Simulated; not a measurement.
# Pd2Co2O4, r2SCAN +U: a self-consistent calculation at fixed positions

Program: an electronic-structure code (development build), plane waves with its own PAW datasets. The cell is disordered. It was generated, and needn't be a real material.

## Input

Lengths are in Å, energies in eV and positions fractional. Keys for the starting density, mixing and convergence are left out.

```yaml
crystal:
  lattice:
    - [4.935746, 0.300534, -0.675732]
    - [-0.966244, 3.849274, -0.173037]
    - [-0.141511, 1.058959, 4.822652]
  atoms:
    - { symbol: Pd, position: [0.512556, 0.216008, 0.795203] }
    - { symbol: Pd, position: [0.691813, 0.589163, 0.22382] }
    - { symbol: Co, position: [0.202614, 0.497487, 0.358524] }
    - { symbol: Co, position: [0.013038, 0.875649, 0.843407] }
    - { symbol: O, position: [0.727909, 0.050908, 0.469037] }
    - { symbol: O, position: [0.306942, 0.04058, 0.185716] }
    - { symbol: O, position: [0.935317, 0.394788, 0.675567] }
    - { symbol: O, position: [0.043712, 0.953758, 0.404037] }
kpoints:
  mp_grid: { grid: [4, 5, 4], shift: [0.0, 0.0, 0.5] }
magnetization:
  spin_polarized: false
scf:
  occupations: { method: fermi_dirac }
  lower_state_search: "off"
hamiltonian:
  pseudopotentials: { kind: paw }
  xc: r2scan
  hubbard:
    projectors: all-electron-ortho-atomic
    sites: [{ species: Co, l: d, u: 2.56, j: 0.86 }]
basis:
  ecutwfc: 500
```

## Result

- Free energy: -26490.3177 eV per cell, -3311.2897 eV per atom (its zero depends on the PAW datasets)
- Energy extrapolated to zero smearing: -26490.1936 eV per cell
- Valence electrons: 94
- k-points at the start of the run: 40
- Spin: not polarised

Electrons near each atom are the smooth valence density's integral over a sphere (radii in Å: Pd 1.40, Co 1.39, O 0.95). The spheres may overlap, only waves up to 11 Å⁻¹ are summed, and the values aren't ionic charges.

| Atom | Electrons |
|---|---|
| Pd 1 | 17.13 |
| Pd 2 | 17.19 |
| Co 3 | 16.39 |
| Co 4 | 16.34 |
| O 5 | 5.46 |
| O 6 | 5.50 |
| O 7 | 5.54 |
| O 8 | 5.52 |

Eigenvalues of the Hubbard occupation matrices (for one spin):

- Co 3 3d: 0.44 0.53 0.90 0.97 0.99
- Co 4 3d: 0.40 0.53 0.92 0.96 0.98

Long-wave Fourier components of the smooth valence density, as its integral over the cell times exp(-iG·r), in electrons:

| h k l | d, Å | Re | Im |
|---|---|---|---|
| 1 0 0 | 4.877 | 6.17 | 0.74 |
| 0 0 1 | 4.830 | -4.27 | -3.67 |
| 0 1 0 | 3.866 | -2.51 | -0.93 |
| 1 0 -1 | 3.660 | -1.62 | 0.48 |
| 1 -1 0 | 3.287 | 8.06 | -18.4 |
| 0 1 1 | 3.267 | 20.1 | 24.1 |
| 1 0 1 | 3.241 | -8.46 | 6.83 |
| 1 -1 -1 | 3.028 | -7.64 | -13.4 |
| 1 1 0 | 2.824 | 2.22 | 16.5 |
| 0 1 -1 | 2.819 | -3.13 | -14.5 |
| 1 -1 1 | 2.486 | 21.0 | -25.0 |
| 1 1 1 | 2.481 | -13.0 | 3.59 |
| 2 0 0 | 2.438 | 3.56 | -13.8 |
| 0 0 2 | 2.415 | -23.6 | 22.2 |

This state isn't known to be the ground state.
